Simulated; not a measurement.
# CrN2Br2, a composed functional: a self-consistent calculation at fixed positions

Program: an electronic-structure code (development build), plane waves with its own PAW datasets. The cell is a known structure type with other elements put in, at an estimated volume. It was generated, and needn't be a real material.

## Input

Lengths are in Å, energies in eV and positions fractional. Keys for the starting density, mixing and convergence are left out.

```yaml
crystal:
  lattice:
    - [4.13689417, 4.13689417, 0.0]
    - [4.13689417, -4.13689417, 0.0]
    - [0.0, 0.0, -3.99657836]
  atoms:
    - { symbol: Cr, position: [0.0, 0.0, 0.0], spin: 3.0 }
    - { symbol: "N", position: [0.25, 0.75, 0.0], spin: 0.0 }
    - { symbol: "N", position: [0.75, 0.25, 0.0], spin: 0.0 }
    - { symbol: Br, position: [0.233, 0.233, 0.5], spin: 0.0 }
    - { symbol: Br, position: [0.767, 0.767, 0.5], spin: 0.0 }
kpoints:
  mp_grid: { grid: [3, 3, 5], shift: [0, 0, 0] }
magnetization:
  spin_polarized: true
scf:
  occupations: { method: fermi_dirac }
hamiltonian:
  pseudopotentials: { kind: paw }
  xc: { preset: r2scan0, exx: 0.397 }
basis:
  ecutwfc: 500
```

## Result

- Free energy: -9728.8017 eV per cell, -1945.7603 eV per atom (its zero depends on the PAW datasets)
- Energy extrapolated to zero smearing: -9728.8017 eV per cell
- Valence electrons: 38
- k-points at the start of the run: 12
- Spin: collinear
- Total spin moment of the cell: about -2.0 μB

Electrons near each atom are the smooth valence density's integral over a sphere (radii in Å: Cr 1.40, N 1.02, Br 1.40). The spheres may overlap, only waves up to 11 Å⁻¹ are summed, and the values aren't ionic charges. The spin moments are the program's own, from other spheres that don't overlap.

| Atom | Electrons | Spin moment, μB |
|---|---|---|
| Cr 1 | 12.89 | 3.01 |
| N 2 | 4.17 | -2.09 |
| N 3 | 4.17 | -2.09 |
| Br 4 | 6.05 | -0.15 |
| Br 5 | 6.05 | -0.15 |

Long-wave Fourier components of the smooth valence density, as its integral over the cell times exp(-iG·r), in electrons:

| h k l | d, Å | Re | Im |
|---|---|---|---|
| 0 1 0 | 5.851 | 13.3 | 0.00 |
| 1 0 0 | 5.851 | 13.3 | 0.00 |
| 1 1 0 | 4.137 | 9.96 | 0.00 |
| 1 -1 0 | 4.137 | 11.8 | 0.00 |
| 0 0 1 | 3.997 | 9.71 | 0.00 |
| 0 1 1 | 3.300 | 9.04 | 0.00 |
| 0 1 -1 | 3.300 | 9.04 | 0.00 |
| 1 0 1 | 3.300 | 9.04 | 0.00 |
| 1 0 -1 | 3.300 | 9.04 | 0.00 |
| 0 2 0 | 2.925 | -2.32 | 0.00 |
| 2 0 0 | 2.925 | -2.32 | 0.00 |
| 1 1 1 | 2.874 | 20.4 | 0.00 |
| 1 1 -1 | 2.874 | 20.4 | 0.00 |
| 1 -1 1 | 2.874 | -2.32 | 0.00 |

This state isn't known to be the ground state. A hybrid can settle in a wrong state on a partly filled d or f shell, so these values are doubtful.
